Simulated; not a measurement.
# MgTl, a composed functional: a self-consistent calculation at fixed positions

Program: an electronic-structure code (development build), plane waves with its own PAW datasets. The cell is a known structure type with other elements put in, then strained and with its atoms displaced. It was generated, and needn't be a real material.

## Input

Lengths are in Å, energies in eV and positions fractional. Keys for the starting density, mixing and convergence are left out.

```yaml
crystal:
  lattice:
    - [3.540627, -0.009133, 0.004299]
    - [-0.009133, 3.538768, 0.006254]
    - [0.004299, 0.006254, 3.536974]
  atoms:
    - { symbol: Mg, position: [0.523503, 0.44045, 0.628086] }
    - { symbol: Tl, position: [0.091097, 0.029088, 0.895512] }
kpoints:
  mp_grid: { grid: [3, 3, 3], shift: [0, 0, 0] }
magnetization:
  spin_polarized: false
scf:
  occupations: { method: fermi_dirac }
hamiltonian:
  pseudopotentials: { kind: paw }
  xc: { exchange: pbe, correlation: pbe, exx: { coeff: 0.308 } }
basis:
  ecutwfc: 420
```

## Result

The hybrid ran on the mesh above. Its free energy and density were then corrected to a 5×5×5 mesh, by adding the change that a PBE run showed between the two meshes.

- Free energy: -13367.8345 eV per cell, -6683.9173 eV per atom (its zero depends on the PAW datasets)
- Valence electrons: 23
- k-points at the start of the run: 14
- Spin: not polarised

Electrons near each atom are the smooth valence density's integral over a sphere (radii in Å: Mg 1.40, Tl 1.40). The spheres may overlap, only waves up to 11 Å⁻¹ are summed, and the values aren't ionic charges.

| Atom | Electrons |
|---|---|
| Mg 1 | 9.23 |
| Tl 2 | 11.54 |

Long-wave Fourier components of the smooth valence density, as its integral over the cell times exp(-iG·r), in electrons:

| h k l | d, Å | Re | Im |
|---|---|---|---|
| 1 0 0 | 3.541 | -0.66 | -3.32 |
| 0 1 0 | 3.539 | 0.96 | -4.28 |
| 0 0 1 | 3.537 | 1.21 | 10.5 |
| 1 -1 0 | 2.509 | 10.6 | -5.27 |
| 0 1 1 | 2.506 | 10.8 | -0.23 |
| 1 0 1 | 2.505 | 9.21 | -4.85 |
| 1 0 -1 | 2.499 | 6.88 | -1.16 |
| 0 1 -1 | 2.497 | 6.02 | 1.91 |
| 1 1 0 | 2.497 | 10.2 | -2.32 |
| 1 -1 -1 | 2.047 | -3.66 | -5.03 |
| 1 -1 1 | 2.046 | 2.36 | 6.72 |
| 1 1 1 | 2.044 | -0.97 | 2.78 |
| 1 1 -1 | 2.035 | -2.41 | -8.85 |
| 2 0 0 | 1.770 | 6.26 | -4.20 |

This state isn't known to be the ground state.
